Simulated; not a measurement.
# Ge4Zr2, a composed functional: a self-consistent calculation at fixed positions

Program: an electronic-structure code (development build), plane waves with its own PAW datasets. The cell matches entry 2310672 of the Crystallography Open Database, at 1.048 times its volume per atom.

## Input

Lengths are in Å, energies in eV and positions fractional. Keys for the starting density, mixing and convergence are left out.

```yaml
crystal:
  lattice:
    - [3.84922, 0.0, 0.0]
    - [1.92461, -7.6059, 0.0]
    - [0.0, 0.0, -3.820066]
  atoms:
    - { symbol: Ge, position: [0.75, 0.5, 0.75] }
    - { symbol: Ge, position: [0.25, 0.5, 0.25] }
    - { symbol: Zr, position: [0.106, 0.788, 0.75] }
    - { symbol: Zr, position: [0.894, 0.212, 0.25] }
    - { symbol: Ge, position: [0.441, 0.118, 0.75] }
    - { symbol: Ge, position: [0.559, 0.882, 0.25] }
kpoints:
  mp_grid: { grid: [3, 2, 3], shift: [0, 0, 0] }
magnetization:
  spin_polarized: false
scf:
  occupations: { method: fermi_dirac }
hamiltonian:
  pseudopotentials: { kind: paw }
  xc:
    exchange: pbe
    correlation: pbe
    exx: { coeff: 0.146, omega: 0.113 }
basis:
  ecutwfc: 420
```

## Result

The hybrid ran on the mesh above. Its free energy and density were then corrected to a 5×3×5 mesh, by adding the change that a PBE run showed between the two meshes.

- Free energy: -25556.0390 eV per cell, -4259.3398 eV per atom (its zero depends on the PAW datasets)
- Valence electrons: 80
- k-points at the start of the run: 8
- Spin: not polarised

Electrons near each atom are the smooth valence density's integral over a sphere (radii in Å: Ge 1.40, Zr 1.40). The spheres may overlap, only waves up to 11 Å⁻¹ are summed, and the values aren't ionic charges.

| Atom | Electrons |
|---|---|
| Ge 1 | 13.03 |
| Ge 2 | 13.03 |
| Zr 3 | 10.01 |
| Zr 4 | 10.01 |
| Ge 5 | 13.12 |
| Ge 6 | 13.12 |

Long-wave Fourier components of the smooth valence density, as its integral over the cell times exp(-iG·r), in electrons:

| h k l | d, Å | Re | Im |
|---|---|---|---|
| 0 1 0 | 7.606 | -1.89 | 0.00 |
| 0 2 0 | 3.803 | 10.3 | 0.00 |
| 1 0 0 | 3.732 | -8.55 | 0.00 |
| 1 1 0 | 3.732 | -8.55 | 0.00 |
| 0 1 1 | 3.414 | 0.89 | 0.00 |
| 0 1 -1 | 3.414 | -0.89 | 0.00 |
| 1 2 0 | 3.066 | -13.7 | 0.00 |
| 1 -1 0 | 3.066 | -13.7 | 0.00 |
| 0 2 1 | 2.695 | 13.4 | 0.00 |
| 0 2 -1 | 2.695 | -13.4 | 0.00 |
| 1 0 1 | 2.669 | -5.27 | 0.00 |
| 1 0 -1 | 2.669 | 5.27 | 0.00 |
| 1 1 1 | 2.669 | 5.27 | 0.00 |
| 1 1 -1 | 2.669 | -5.27 | 0.00 |

This state isn't known to be the ground state.
